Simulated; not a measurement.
# Lu2Cl8, a composed functional: a self-consistent calculation at fixed positions

Program: an electronic-structure code (development build), plane waves with its own PAW datasets. The cell is a known structure type with other elements put in, then strained and with its atoms displaced. It was generated, and needn't be a real material.

## Input

Lengths are in Å, energies in eV and positions fractional. Keys for the starting density, mixing and convergence are left out.

```yaml
crystal:
  lattice:
    - [6.451489, 0.058133, 0.029891]
    - [0.067781, 7.722573, 0.222557]
    - [-2.03577, 0.158211, 6.024317]
  atoms:
    - { symbol: Lu, position: [0.488058, 0.340029, 0.240712] }
    - { symbol: Lu, position: [0.495569, 0.668162, 0.758263] }
    - { symbol: Cl, position: [0.258319, 0.584964, 0.992443] }
    - { symbol: Cl, position: [0.713434, 0.596864, 0.488277] }
    - { symbol: Cl, position: [0.740256, 0.394858, 0.99168] }
    - { symbol: Cl, position: [0.263018, 0.394998, 0.482999] }
    - { symbol: Cl, position: [0.233404, 0.142977, 0.028561] }
    - { symbol: Cl, position: [0.74815, 0.139006, 0.483284] }
    - { symbol: Cl, position: [0.748303, 0.84654, 0.97831] }
    - { symbol: Cl, position: [0.229586, 0.863399, 0.504096] }
kpoints:
  mp_grid: { grid: [3, 3, 3], shift: [0.0, 0.5, 0.5] }
magnetization:
  spin_polarized: false
scf:
  occupations: { method: fermi_dirac }
  lower_state_search: "off"
hamiltonian:
  pseudopotentials: { kind: paw }
  xc:
    exchange: { pbe: { weight: 1.0, kappa: 0.944, mu: 0.156 } }
    correlation: pbe
basis:
  ecutwfc: 420
```

## Result

- Free energy: -37835.8758 eV per cell, -3783.5876 eV per atom (its zero depends on the PAW datasets)
- Energy extrapolated to zero smearing: -37835.6410 eV per cell
- Valence electrons: 106
- k-points at the start of the run: 14
- Spin: not polarised

Electrons near each atom are the smooth valence density's integral over a sphere (radii in Å: Lu 1.40, Cl 1.28). The spheres may overlap, only waves up to 11 Å⁻¹ are summed, and the values aren't ionic charges.

| Atom | Electrons |
|---|---|
| Lu 1 | 23.10 |
| Lu 2 | 23.07 |
| Cl 3 | 6.26 |
| Cl 4 | 6.16 |
| Cl 5 | 6.17 |
| Cl 6 | 6.18 |
| Cl 7 | 6.14 |
| Cl 8 | 6.15 |
| Cl 9 | 6.20 |
| Cl 10 | 6.15 |

Long-wave Fourier components of the smooth valence density, as its integral over the cell times exp(-iG·r), in electrons:

| h k l | d, Å | Re | Im |
|---|---|---|---|
| 0 1 0 | 7.712 | -28.6 | -0.13 |
| 1 0 0 | 6.119 | -45.6 | -2.33 |
| 0 0 1 | 6.026 | 2.36 | -1.20 |
| 1 0 -1 | 5.194 | 0.85 | 0.08 |
| 0 1 1 | 4.888 | -40.0 | 0.67 |
| 1 1 0 | 4.878 | 22.6 | 0.28 |
| 1 -1 0 | 4.713 | 25.4 | 2.01 |
| 0 1 -1 | 4.620 | 35.2 | -0.96 |
| 1 -1 -1 | 4.348 | 38.8 | 4.19 |
| 1 1 -1 | 4.269 | -38.3 | -1.53 |
| 0 2 0 | 3.856 | -16.3 | 1.37 |
| 1 0 1 | 3.742 | -3.29 | 0.03 |
| 1 1 1 | 3.445 | 28.5 | 1.15 |
| 0 2 1 | 3.337 | 29.0 | -1.45 |

This state isn't known to be the ground state.
